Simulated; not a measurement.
# Sr4MgCdAl6, a composed functional: a self-consistent calculation at fixed positions

Program: an electronic-structure code (development build), plane waves with its own PAW datasets. The cell is a crystal's, with a point defect. It was generated, and needn't be a real material.

## Input

Lengths are in Å, energies in eV and positions fractional. Keys for the starting density, mixing and convergence are left out.

```yaml
crystal:
  lattice:
    - [6.45009, -0.033175, 0.188646]
    - [-3.253776, 5.454359, -0.196771]
    - [0.300298, -0.188312, 10.062073]
  atoms:
    - { symbol: Sr, position: [0.310413, 0.640595, 0.063604] }
    - { symbol: Sr, position: [0.664582, 0.321052, 0.538295] }
    - { symbol: Sr, position: [0.408675, 0.659044, 0.435293] }
    - { symbol: Sr, position: [0.665646, 0.32359, 0.96207] }
    - { symbol: Mg, position: [0.02982, 0.007613, 0.976964] }
    - { symbol: Cd, position: [0.966228, 0.988453, 0.504102] }
    - { symbol: Al, position: [0.894023, 0.687762, 0.264306] }
    - { symbol: Al, position: [0.216817, 0.871034, 0.749415] }
    - { symbol: Al, position: [0.317231, 0.182241, 0.233995] }
    - { symbol: Al, position: [0.137021, 0.327247, 0.787928] }
    - { symbol: Al, position: [0.802539, 0.165166, 0.299629] }
    - { symbol: Al, position: [0.650514, 0.741261, 0.756557] }
kpoints:
  mp_grid: { grid: [3, 4, 2], shift: [0.0, 0.0, 0.5] }
magnetization:
  spin_polarized: false
scf:
  occupations: { method: fermi_dirac }
  lower_state_search: "off"
hamiltonian:
  pseudopotentials: { kind: paw }
  xc: { exchange: rpbe, correlation: pbe }
basis:
  ecutwfc: 420
```

## Result

- Free energy: -27635.6763 eV per cell, -2302.9730 eV per atom (its zero depends on the PAW datasets)
- Energy extrapolated to zero smearing: -27635.5538 eV per cell
- Valence electrons: 88
- k-points at the start of the run: 12
- Spin: not polarised

Electrons near each atom are the smooth valence density's integral over a sphere (radii in Å: Sr 1.40, Mg 1.40, Cd 1.40, Al 1.40). The spheres may overlap, only waves up to 11 Å⁻¹ are summed, and the values aren't ionic charges.

| Atom | Electrons |
|---|---|
| Sr 1 | 8.03 |
| Sr 2 | 8.07 |
| Sr 3 | 8.05 |
| Sr 4 | 8.02 |
| Mg 5 | 8.89 |
| Cd 6 | 18.71 |
| Al 7 | 1.79 |
| Al 8 | 1.73 |
| Al 9 | 1.79 |
| Al 10 | 1.81 |
| Al 11 | 1.85 |
| Al 12 | 1.75 |

Long-wave Fourier components of the smooth valence density, as its integral over the cell times exp(-iG·r), in electrons:

| h k l | d, Å | Re | Im |
|---|---|---|---|
| 0 0 1 | 10.044 | -9.76 | -0.89 |
| 1 -1 0 | 5.563 | 15.9 | 2.19 |
| 1 0 0 | 5.520 | 10.8 | 3.43 |
| 0 1 0 | 5.435 | 12.1 | -0.57 |
| 0 0 2 | 5.022 | 38.2 | 3.56 |
| 1 -1 1 | 5.017 | -5.57 | -2.68 |
| 1 0 1 | 4.903 | -9.61 | -6.14 |
| 0 1 -1 | 4.856 | -14.3 | -5.03 |
| 1 0 -1 | 4.775 | -1.14 | -11.2 |
| 1 -1 -1 | 4.729 | -16.1 | -5.95 |
| 0 1 1 | 4.707 | -4.80 | 0.72 |
| 1 -1 2 | 3.864 | 12.8 | 3.84 |
| 1 0 2 | 3.774 | 9.82 | 5.34 |
| 0 1 -2 | 3.759 | 12.6 | -3.94 |

This state isn't known to be the ground state.
